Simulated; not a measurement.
# Yb4Ge4Ir4, PBE: a self-consistent calculation at fixed positions

Program: an electronic-structure code (development build), plane waves with its own PAW datasets. The cell matches entry 1535250 of the Crystallography Open Database, at 0.982 times its volume per atom.

## Input

Lengths are in Å, energies in eV and positions fractional. Keys for the starting density, mixing and convergence are left out.

```yaml
crystal:
  lattice:
    - [6.669235, 0.0, 0.0]
    - [0.0, 4.189328, 0.0]
    - [0.0, 0.0, 7.524591]
  atoms:
    - { symbol: Yb, position: [0.99007, 0.25, 0.68997] }
    - { symbol: Yb, position: [0.50993, 0.75, 0.18997] }
    - { symbol: Yb, position: [0.49007, 0.25, 0.81003] }
    - { symbol: Yb, position: [0.00993, 0.75, 0.31003] }
    - { symbol: Ge, position: [0.2106, 0.25, 0.1148] }
    - { symbol: Ge, position: [0.2894, 0.75, 0.6148] }
    - { symbol: Ge, position: [0.7106, 0.25, 0.3852] }
    - { symbol: Ge, position: [0.7894, 0.75, 0.8852] }
    - { symbol: Ir, position: [0.33885, 0.25, 0.43805] }
    - { symbol: Ir, position: [0.16115, 0.75, 0.93805] }
    - { symbol: Ir, position: [0.83885, 0.25, 0.06195] }
    - { symbol: Ir, position: [0.66115, 0.75, 0.56195] }
kpoints:
  mp_grid: { grid: [3, 4, 3], shift: [0.5, 0.5, 0.0] }
magnetization:
  spin_polarized: false
scf:
  occupations: { method: fermi_dirac }
  lower_state_search: "off"
hamiltonian:
  pseudopotentials: { kind: paw }
  xc: pbe
basis:
  ecutwfc: 420
```

## Result

- Free energy: -120109.9588 eV per cell, -10009.1632 eV per atom (its zero depends on the PAW datasets)
- Energy extrapolated to zero smearing: -120109.6486 eV per cell
- Valence electrons: 220
- k-points at the start of the run: 8
- Spin: not polarised

Electrons near each atom are the smooth valence density's integral over a sphere (radii in Å: Yb 1.40, Ge 1.40, Ir 1.40). The spheres may overlap, only waves up to 11 Å⁻¹ are summed, and the values aren't ionic charges.

| Atom | Electrons |
|---|---|
| Yb 1 | 22.17 |
| Yb 2 | 22.17 |
| Yb 3 | 22.17 |
| Yb 4 | 22.17 |
| Ge 5 | 13.43 |
| Ge 6 | 13.43 |
| Ge 7 | 13.43 |
| Ge 8 | 13.43 |
| Ir 9 | 16.20 |
| Ir 10 | 16.20 |
| Ir 11 | 16.20 |
| Ir 12 | 16.20 |

Long-wave Fourier components of the smooth valence density, as its integral over the cell times exp(-iG·r), in electrons:

| h k l | d, Å | Re | Im |
|---|---|---|---|
| 1 0 1 | 4.991 | 5.96 | 0.00 |
| 1 0 -1 | 4.991 | 5.96 | 0.00 |
| 0 0 2 | 3.762 | -14.2 | 0.00 |
| 0 1 1 | 3.660 | 21.6 | 0.00 |
| 0 1 -1 | 3.660 | -21.6 | 0.00 |
| 2 0 0 | 3.335 | 13.6 | 0.00 |
| 1 0 2 | 3.277 | -10.3 | 0.00 |
| 1 0 -2 | 3.277 | 10.3 | 0.00 |
| 1 1 1 | 3.209 | 2.63 | 0.00 |
| 1 1 -1 | 3.209 | 2.63 | 0.00 |
| 1 -1 1 | 3.209 | -2.63 | 0.00 |
| 1 -1 -1 | 3.209 | -2.63 | 0.00 |
| 2 0 1 | 3.049 | -6.16 | 0.00 |
| 2 0 -1 | 3.049 | 6.16 | 0.00 |

This state isn't known to be the ground state.
